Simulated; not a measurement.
# KErSe2, RPBE: a self-consistent calculation at fixed positions

Program: an electronic-structure code (development build), plane waves with its own PAW datasets. The cell is a slab in vacuum. It was generated, and needn't be a real material.

## Input

Lengths are in Å, energies in eV and positions fractional. Keys for the starting density, mixing and convergence are left out.

```yaml
crystal:
  lattice:
    - [7.864617, 0.0, 0.0]
    - [-0.95302, -3.934296, 0.0]
    - [0.0, 0.0, 19.65185874]
  atoms:
    - { symbol: K, position: [0.467605, 0.697676, 0.47632446] }
    - { symbol: Er, position: [0.947548, 0.368823, 0.56747094] }
    - { symbol: Se, position: [0.785057, 0.244013, 0.43252906] }
    - { symbol: Se, position: [0.171631, 0.989425, 0.51524031] }
kpoints:
  mp_grid: { grid: [3, 5, 1], shift: [0.5, 0.5, 0.0] }
magnetization:
  spin_polarized: true
scf:
  occupations: { method: fermi_dirac }
hamiltonian:
  pseudopotentials: { kind: paw }
  xc: rpbe
efield:
  axis: 3
  dipole_correction: true
basis:
  ecutwfc: 420
```

## Result

- Free energy: -24594.0734 eV per cell, -6148.5184 eV per atom (its zero depends on the PAW datasets)
- Energy extrapolated to zero smearing: -24593.9761 eV per cell
- Valence electrons: 63
- k-points at the start of the run: 8
- Spin: collinear
- Total spin moment of the cell: about 2.9 μB

Electrons near each atom are the smooth valence density's integral over a sphere (radii in Å: K 1.40, Er 1.40, Se 1.40). The spheres may overlap, only waves up to 11 Å⁻¹ are summed, and the values aren't ionic charges. The spin moments are the program's own, from other spheres that don't overlap.

| Atom | Electrons | Spin moment, μB |
|---|---|---|
| K 1 | 7.86 | 0.00 |
| Er 2 | 19.86 | 2.45 |
| Se 3 | 14.78 | 0.26 |
| Se 4 | 15.00 | 0.02 |

Long-wave Fourier components of the smooth valence density, as its integral over the cell times exp(-iG·r), in electrons:

| h k l | d, Å | Re | Im |
|---|---|---|---|
| 0 0 1 | 19.652 | -58.8 | 2.48 |
| 0 0 2 | 9.826 | 47.2 | -4.44 |
| 1 0 0 | 7.644 | 21.8 | 6.21 |
| 1 0 1 | 7.124 | -15.1 | 3.70 |
| 1 0 -1 | 7.124 | -24.2 | -12.5 |
| 0 0 3 | 6.551 | -31.4 | 5.58 |
| 1 0 2 | 6.033 | 5.77 | -15.1 |
| 1 0 -2 | 6.033 | 22.2 | 14.1 |
| 1 0 3 | 4.974 | 4.11 | 25.5 |
| 1 0 -3 | 4.974 | -16.5 | -11.3 |
| 0 0 4 | 4.913 | 14.8 | -5.85 |
| 1 0 4 | 4.133 | -12.5 | -32.8 |
| 1 0 -4 | 4.133 | 8.85 | 5.47 |
| 0 1 0 | 3.934 | -0.08 | -18.3 |

This state isn't known to be the ground state. An open f shell has many self-consistent states, and a run often ends in a higher one.
